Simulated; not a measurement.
# Zn2S2, revPBE: a self-consistent calculation at fixed positions

Program: an electronic-structure code (development build), plane waves with its own PAW datasets. The cell is a known structure type with other elements put in, at an estimated volume. It was generated, and needn't be a real material.

## Input

Lengths are in Å, energies in eV and positions fractional. Keys for the starting density, mixing and convergence are left out.

```yaml
crystal:
  lattice:
    - [1.892888, 3.278577, 0.0]
    - [-1.892888, 3.278577, 0.0]
    - [0.0, 0.0, 6.211336]
  atoms:
    - { symbol: Zn, position: [0.33333, 0.33334, 0.0] }
    - { symbol: Zn, position: [0.66666, 0.66667, 0.5] }
    - { symbol: S, position: [0.33333, 0.33334, 0.385] }
    - { symbol: S, position: [0.66666, 0.66667, 0.885] }
kpoints:
  mp_grid: { grid: [6, 6, 3], shift: [0.0, 0.0, 0.5] }
magnetization:
  spin_polarized: false
scf:
  occupations: { method: fermi_dirac, width: 0.0445 }
  lower_state_search: "off"
hamiltonian:
  pseudopotentials: { kind: paw }
  xc: revpbe
basis:
  ecutwfc: 420
```

## Result

- Free energy: -8458.0452 eV per cell, -2114.5113 eV per atom (its zero depends on the PAW datasets)
- Energy extrapolated to zero smearing: -8458.0452 eV per cell
- Valence electrons: 36
- k-points at the start of the run: 14
- Spin: not polarised

Electrons near each atom are the smooth valence density's integral over a sphere (radii in Å: Zn 1.40, S 1.32). The spheres may overlap, only waves up to 11 Å⁻¹ are summed, and the values aren't ionic charges.

| Atom | Electrons |
|---|---|
| Zn 1 | 11.55 |
| Zn 2 | 11.55 |
| S 3 | 5.50 |
| S 4 | 5.50 |

Long-wave Fourier components of the smooth valence density, as its integral over the cell times exp(-iG·r), in electrons:

| h k l | d, Å | Re | Im |
|---|---|---|---|
| 0 1 0 | 3.279 | -11.9 | 0.00 |
| 1 1 0 | 3.279 | -11.9 | 0.00 |
| 1 0 0 | 3.279 | -11.9 | 0.00 |
| 0 0 2 | 3.106 | 17.8 | 5.60 |
| 0 1 1 | 2.900 | -2.87 | -11.0 |
| 0 1 -1 | 2.900 | 2.87 | -11.0 |
| 1 0 1 | 2.900 | -2.87 | -11.0 |
| 1 0 -1 | 2.900 | 2.87 | -11.0 |
| 1 1 1 | 2.900 | 2.87 | 11.0 |
| 1 1 -1 | 2.900 | -2.87 | 11.0 |
| 0 1 2 | 2.255 | -7.20 | -1.30 |
| 0 1 -2 | 2.255 | -7.20 | 1.30 |
| 1 1 2 | 2.255 | -7.20 | -1.30 |
| 1 1 -2 | 2.255 | -7.20 | 1.30 |

This state isn't known to be the ground state.
